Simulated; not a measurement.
# Ca3NB, LDA: a self-consistent calculation at fixed positions

Program: an electronic-structure code (development build), plane waves with its own PAW datasets. The cell is a known structure type with other elements put in, at an estimated volume. It was generated, and needn't be a real material.

## Input

Lengths are in Å, energies in eV and positions fractional. Keys for the starting density, mixing and convergence are left out.

```yaml
crystal:
  lattice:
    - [4.61127, 0.0, 0.0]
    - [0.0, 4.61127, 0.0]
    - [0.0, 0.0, 4.61127]
  atoms:
    - { symbol: Ca, position: [0.0, 0.5, 0.5] }
    - { symbol: Ca, position: [0.5, 0.0, 0.5] }
    - { symbol: Ca, position: [0.5, 0.5, 0.0] }
    - { symbol: "N", position: [0.5, 0.5, 0.5] }
    - { symbol: B, position: [0.0, 0.0, 0.0] }
kpoints:
  mp_grid: { grid: [4, 4, 4], shift: [0.5, 0.5, 0.5] }
magnetization:
  spin_polarized: false
scf:
  occupations: { method: fermi_dirac }
  lower_state_search: "off"
hamiltonian:
  pseudopotentials: { kind: paw }
  xc: lda
basis:
  ecutwfc: 420
```

## Result

- Free energy: -5842.0173 eV per cell, -1168.4035 eV per atom (its zero depends on the PAW datasets)
- Energy extrapolated to zero smearing: -5841.9269 eV per cell
- Valence electrons: 38
- k-points at the start of the run: 4
- Spin: not polarised

Electrons near each atom are the smooth valence density's integral over a sphere (radii in Å: Ca 1.40, N 1.02, B 1.15). The spheres may overlap, only waves up to 11 Å⁻¹ are summed, and the values aren't ionic charges.

| Atom | Electrons |
|---|---|
| Ca 1 | 8.67 |
| Ca 2 | 8.67 |
| Ca 3 | 8.67 |
| N 4 | 4.86 |
| B 5 | 2.14 |

Long-wave Fourier components of the smooth valence density, as its integral over the cell times exp(-iG·r), in electrons:

| h k l | d, Å | Re | Im |
|---|---|---|---|
| 0 0 1 | 4.611 | -9.78 | 0.00 |
| 0 1 0 | 4.611 | -9.78 | 0.00 |
| 1 0 0 | 4.611 | -9.78 | 0.00 |
| 0 1 1 | 3.261 | -0.65 | 0.00 |
| 0 1 -1 | 3.261 | -0.65 | 0.00 |
| 1 0 1 | 3.261 | -0.65 | 0.00 |
| 1 0 -1 | 3.261 | -0.65 | 0.00 |
| 1 1 0 | 3.261 | -0.65 | 0.00 |
| 1 -1 0 | 3.261 | -0.65 | 0.00 |
| 1 1 1 | 2.662 | 13.0 | 0.00 |
| 1 1 -1 | 2.662 | 13.0 | 0.00 |
| 1 -1 1 | 2.662 | 13.0 | 0.00 |
| 1 -1 -1 | 2.662 | 13.0 | 0.00 |
| 0 0 2 | 2.306 | 16.3 | 0.00 |

This state isn't known to be the ground state.
